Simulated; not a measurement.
# Re2O12Mg2Sr4, PBE: a self-consistent calculation at fixed positions

Program: an electronic-structure code (development build), plane waves with its own PAW datasets. The cell is a slab in vacuum. It was generated, and needn't be a real material.

## Input

Lengths are in Å, energies in eV and positions fractional. Keys for the starting density, mixing and convergence are left out.

```yaml
crystal:
  lattice:
    - [5.546504, 0.0, 0.0]
    - [2.704284, 5.02712, 0.0]
    - [0.0, 0.0, 17.807374]
  atoms:
    - { symbol: Re, position: [0.775328, 0.792386, 0.164605] }
    - { symbol: Re, position: [0.433918, 0.46824, 0.429285] }
    - { symbol: O, position: [0.934288, 0.968039, 0.232902] }
    - { symbol: O, position: [0.581869, 0.645643, 0.492813] }
    - { symbol: O, position: [0.615909, 0.129696, 0.097414] }
    - { symbol: O, position: [0.275416, 0.81004, 0.360095] }
    - { symbol: O, position: [0.631303, 0.623521, 0.097514] }
    - { symbol: O, position: [0.265458, 0.306021, 0.362115] }
    - { symbol: O, position: [0.950989, 0.466771, 0.231117] }
    - { symbol: O, position: [0.595078, 0.148251, 0.492054] }
    - { symbol: Mg, position: [0.45019, 0.457069, 0.032902] }
    - { symbol: Mg, position: [0.11843, 0.122096, 0.296836] }
    - { symbol: O, position: [0.443256, 0.963527, 0.233018] }
    - { symbol: O, position: [0.098575, 0.642163, 0.493476] }
    - { symbol: O, position: [0.10683, 0.632508, 0.097387] }
    - { symbol: O, position: [0.770993, 0.306969, 0.364574] }
    - { symbol: Sr, position: [0.446823, 0.462865, 0.231652] }
    - { symbol: Sr, position: [0.09943, 0.14465, 0.494609] }
    - { symbol: Sr, position: [0.117006, 0.13082, 0.096129] }
    - { symbol: Sr, position: [0.757847, 0.813694, 0.362854] }
kpoints:
  mp_grid: { grid: [4, 4, 1], shift: [0.5, 0.5, 0.0] }
magnetization:
  spin_polarized: false
scf:
  occupations: { method: fermi_dirac }
  lower_state_search: "off"
hamiltonian:
  pseudopotentials: { kind: paw }
  xc: pbe
basis:
  ecutwfc: 420
```

## Result

- Free energy: -46582.7707 eV per cell, -2329.1385 eV per atom (its zero depends on the PAW datasets)
- Energy extrapolated to zero smearing: -46582.6561 eV per cell
- Valence electrons: 162
- k-points at the start of the run: 8
- Spin: not polarised

Electrons near each atom are the smooth valence density's integral over a sphere (radii in Å: Re 1.40, O 0.95, Mg 1.40, Sr 1.40). The spheres may overlap, only waves up to 11 Å⁻¹ are summed, and the values aren't ionic charges.

| Atom | Electrons |
|---|---|
| Re 1 | 13.95 |
| Re 2 | 14.00 |
| O 3 | 5.67 |
| O 4 | 5.58 |
| O 5 | 5.64 |
| O 6 | 5.67 |
| O 7 | 5.69 |
| O 8 | 5.69 |
| O 9 | 5.65 |
| O 10 | 5.58 |
| Mg 11 | 9.27 |
| Mg 12 | 10.16 |
| O 13 | 5.67 |
| O 14 | 5.55 |
| O 15 | 5.65 |
| O 16 | 5.67 |
| Sr 17 | 7.99 |
| Sr 18 | 7.93 |
| Sr 19 | 7.96 |
| Sr 20 | 7.99 |

Long-wave Fourier components of the smooth valence density, as its integral over the cell times exp(-iG·r), in electrons:

| h k l | d, Å | Re | Im |
|---|---|---|---|
| 0 0 1 | 17.807 | -18.8 | -95.7 |
| 0 0 2 | 8.904 | 8.33 | -2.38 |
| 0 0 3 | 5.936 | -19.4 | -28.6 |
| 0 1 0 | 5.027 | -9.08 | -0.72 |
| 1 0 0 | 4.885 | -9.81 | -2.12 |
| 0 1 1 | 4.838 | 3.35 | 4.70 |
| 0 1 -1 | 4.838 | -1.17 | 8.34 |
| 1 1 0 | 4.828 | 5.51 | 5.97 |
| 1 0 1 | 4.711 | 3.36 | 8.28 |
| 1 0 -1 | 4.711 | -0.74 | 9.43 |
| 1 1 1 | 4.660 | -6.64 | 7.17 |
| 1 1 -1 | 4.660 | -6.56 | 0.30 |
| 0 0 4 | 4.452 | 4.38 | -2.19 |
| 0 1 2 | 4.378 | -7.07 | -8.28 |

This state isn't known to be the ground state.
